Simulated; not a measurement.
# Sc2Al2O2BC, RPBE: a self-consistent calculation at fixed positions

Program: an electronic-structure code (development build), plane waves with its own PAW datasets. The cell is a crystal's, with a point defect. It was generated, and needn't be a real material.

## Input

Lengths are in Å, energies in eV and positions fractional. Keys for the starting density, mixing and convergence are left out.

```yaml
crystal:
  lattice:
    - [1.618095, 2.805044, 0.010409]
    - [-1.628621, 2.811121, 0.014831]
    - [-0.010108, -1.827182, 10.08554]
  atoms:
    - { symbol: Sc, position: [0.970601, 0.013915, 0.997719] }
    - { symbol: Sc, position: [0.497823, 0.493239, 0.504081] }
    - { symbol: Al, position: [0.725524, 0.768692, 0.223958] }
    - { symbol: Al, position: [0.241905, 0.262656, 0.782477] }
    - { symbol: O, position: [0.176978, 0.187023, 0.604214] }
    - { symbol: O, position: [0.80597, 0.790362, 0.406138] }
    - { symbol: B, position: [0.622791, 0.601558, 0.852844] }
    - { symbol: C, position: [0.386392, 0.395868, 0.14637] }
kpoints:
  mp_grid: { grid: [6, 6, 2], shift: [0.0, 0.5, 0.5] }
magnetization:
  spin_polarized: false
scf:
  occupations: { method: fermi_dirac, width: 0.0657 }
  lower_state_search: "off"
hamiltonian:
  pseudopotentials: { kind: paw }
  xc: rpbe
basis:
  ecutwfc: 420
```

## Result

- Free energy: -6915.0808 eV per cell, -864.3851 eV per atom (its zero depends on the PAW datasets)
- Energy extrapolated to zero smearing: -6915.0663 eV per cell
- Valence electrons: 47
- k-points at the start of the run: 36
- Spin: not polarised

Electrons near each atom are the smooth valence density's integral over a sphere (radii in Å: Sc 1.40, Al 1.40, O 0.95, B 1.15, C 1.06). The spheres may overlap, only waves up to 11 Å⁻¹ are summed, and the values aren't ionic charges.

| Atom | Electrons |
|---|---|
| Sc 1 | 9.93 |
| Sc 2 | 10.01 |
| Al 3 | 3.07 |
| Al 4 | 3.29 |
| O 5 | 5.83 |
| O 6 | 5.82 |
| B 7 | 3.20 |
| C 8 | 3.91 |

Long-wave Fourier components of the smooth valence density, as its integral over the cell times exp(-iG·r), in electrons:

| h k l | d, Å | Re | Im |
|---|---|---|---|
| 0 0 1 | 10.094 | -4.39 | -0.08 |
| 0 0 2 | 5.047 | 16.2 | -1.30 |
| 0 0 3 | 3.365 | -2.35 | 0.22 |
| 0 1 0 | 2.805 | -0.19 | -1.18 |
| 1 0 0 | 2.795 | 0.57 | 0.67 |
| 1 1 -1 | 2.794 | -0.72 | 1.05 |
| 1 1 0 | 2.765 | 5.42 | 0.99 |
| 0 1 -1 | 2.764 | 4.14 | -1.80 |
| 1 0 -1 | 2.758 | 4.02 | -0.42 |
| 0 1 1 | 2.645 | 10.9 | -0.06 |
| 1 0 1 | 2.633 | 10.1 | 1.41 |
| 1 1 -2 | 2.625 | 11.5 | 1.62 |
| 1 1 1 | 2.556 | 10.8 | 1.52 |
| 0 1 -2 | 2.546 | 10.4 | -0.52 |

This state isn't known to be the ground state.
